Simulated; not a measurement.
# F6Cs2MnK, a composed functional: a self-consistent calculation at fixed positions

Program: an electronic-structure code (development build), plane waves with its own PAW datasets. The cell is a slab in vacuum. It was generated, and needn't be a real material.

## Input

Lengths are in Å, energies in eV and positions fractional. Keys for the starting density, mixing and convergence are left out.

```yaml
crystal:
  lattice:
    - [5.979338, 0.0, 0.0]
    - [-0.041273, 6.016323, 0.0]
    - [0.0, 0.0, 19.55326115]
  atoms:
    - { symbol: F, position: [0.38596, 0.392392, 0.46552607] }
    - { symbol: F, position: [0.890057, 0.879645, 0.43471009] }
    - { symbol: F, position: [0.59915, 0.59892, 0.56504743] }
    - { symbol: F, position: [0.598674, 0.177905, 0.56513387] }
    - { symbol: F, position: [0.180987, 0.175014, 0.56320801] }
    - { symbol: F, position: [0.170554, 0.6027, 0.56528991] }
    - { symbol: Cs, position: [0.384292, 0.891139, 0.45351501] }
    - { symbol: Cs, position: [0.877802, 0.399929, 0.44992202] }
    - { symbol: Mn, position: [0.378826, 0.387917, 0.56435308] }
    - { symbol: K, position: [0.889303, 0.883755, 0.55896185] }
kpoints:
  mp_grid: { grid: [3, 3, 1], shift: [0.5, 0.5, 0.0] }
magnetization:
  spin_polarized: false
scf:
  occupations: { method: fermi_dirac }
  lower_state_search: "off"
hamiltonian:
  pseudopotentials: { kind: paw }
  xc: { exchange: r2scan, correlation: pbesol }
efield:
  axis: 3
  dipole_correction: true
basis:
  ecutwfc: 500
```

## Result

- Free energy: -21721.7936 eV per cell, -2172.1794 eV per atom (its zero depends on the PAW datasets)
- Energy extrapolated to zero smearing: -21721.6858 eV per cell
- Valence electrons: 84
- k-points at the start of the run: 5
- Spin: not polarised

Electrons near each atom are the smooth valence density's integral over a sphere (radii in Å: F 0.96, Cs 1.40, Mn 1.40, K 1.40). The spheres may overlap, only waves up to 11 Å⁻¹ are summed, and the values aren't ionic charges.

| Atom | Electrons |
|---|---|
| F 1 | 6.75 |
| F 2 | 6.73 |
| F 3 | 6.79 |
| F 4 | 6.78 |
| F 5 | 6.82 |
| F 6 | 6.80 |
| Cs 7 | 6.71 |
| Cs 8 | 6.71 |
| Mn 9 | 16.10 |
| K 10 | 7.94 |

Long-wave Fourier components of the smooth valence density, as its integral over the cell times exp(-iG·r), in electrons:

| h k l | d, Å | Re | Im |
|---|---|---|---|
| 0 0 1 | 19.553 | -77.4 | 10.6 |
| 0 0 2 | 9.777 | 59.2 | -19.0 |
| 0 0 3 | 6.518 | -33.7 | 23.4 |
| 0 1 0 | 6.016 | -9.77 | -6.80 |
| 1 0 0 | 5.979 | -8.66 | -8.26 |
| 0 1 1 | 5.750 | 13.2 | 1.84 |
| 0 1 -1 | 5.750 | 5.09 | 11.0 |
| 1 0 1 | 5.718 | 12.5 | 3.10 |
| 1 0 -1 | 5.718 | 3.84 | 12.5 |
| 0 1 2 | 5.124 | -14.6 | 2.74 |
| 0 1 -2 | 5.124 | -0.18 | -13.4 |
| 1 0 2 | 5.101 | -14.5 | 1.74 |
| 1 0 -2 | 5.101 | 0.84 | -14.9 |
| 0 0 4 | 4.888 | 6.37 | -23.1 |

This state isn't known to be the ground state.
